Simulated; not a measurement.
# Ge2Cu2Lu2, PBE: a self-consistent calculation at fixed positions

Program: an electronic-structure code (development build), plane waves with its own PAW datasets. The cell is a known structure type with other elements put in, at an estimated volume. It was generated, and needn't be a real material.

## Input

Lengths are in Å, energies in eV and positions fractional. Keys for the starting density, mixing and convergence are left out.

```yaml
crystal:
  lattice:
    - [2.088115, 3.616716, 0.0]
    - [-2.088115, 3.616716, 0.0]
    - [0.0, 0.0, 7.118803]
  atoms:
    - { symbol: Ge, position: [0.3333, 0.3334, 0.75] }
    - { symbol: Ge, position: [0.6666, 0.6667, 0.25] }
    - { symbol: Cu, position: [0.3333, 0.3334, 0.25] }
    - { symbol: Cu, position: [0.6666, 0.6667, 0.75] }
    - { symbol: Lu, position: [0.0, 0.0, 0.0] }
    - { symbol: Lu, position: [0.0, 0.0, 0.5] }
kpoints:
  mp_grid: { grid: [5, 5, 3], shift: [0.0, 0.0, 0.0] }
magnetization:
  spin_polarized: false
scf:
  occupations: { method: fermi_dirac }
  lower_state_search: "off"
hamiltonian:
  pseudopotentials: { kind: paw }
  xc: pbe
basis:
  ecutwfc: 420
```

## Result

- Free energy: -51308.9012 eV per cell, -8551.4835 eV per atom (its zero depends on the PAW datasets)
- Energy extrapolated to zero smearing: -51308.8741 eV per cell
- Valence electrons: 116
- k-points at the start of the run: 18
- Spin: not polarised

Electrons near each atom are the smooth valence density's integral over a sphere (radii in Å: Ge 1.40, Cu 1.40, Lu 1.40). The spheres may overlap, only waves up to 11 Å⁻¹ are summed, and the values aren't ionic charges.

| Atom | Electrons |
|---|---|
| Ge 1 | 13.25 |
| Ge 2 | 13.25 |
| Cu 3 | 18.81 |
| Cu 4 | 18.81 |
| Lu 5 | 22.82 |
| Lu 6 | 22.82 |

Long-wave Fourier components of the smooth valence density, as the integral over the cell of the density times exp(-iG·r), in electrons:

| h k l | d, Å | Re | Im |
|---|---|---|---|
| 0 1 0 | 3.617 | 11.4 | 0.01 |
| 1 0 0 | 3.617 | 11.4 | -0.01 |
| 1 1 0 | 3.617 | 11.4 | 0.00 |
| 0 0 2 | 3.559 | -14.9 | 0.00 |
| 1 0 1 | 3.224 | -8.51 | 0.00 |
| 1 0 -1 | 3.224 | 8.51 | 0.00 |
| 0 1 1 | 3.224 | -8.51 | 0.00 |
| 0 1 -1 | 3.224 | 8.51 | 0.00 |
| 1 1 1 | 3.224 | 8.51 | 0.00 |
| 1 1 -1 | 3.224 | -8.51 | 0.00 |
| 1 0 2 | 2.537 | 52.8 | 0.01 |
| 1 0 -2 | 2.537 | 52.8 | 0.01 |
| 0 1 2 | 2.537 | 52.8 | -0.01 |
| 0 1 -2 | 2.537 | 52.8 | -0.01 |

This state isn't known to be the ground state.
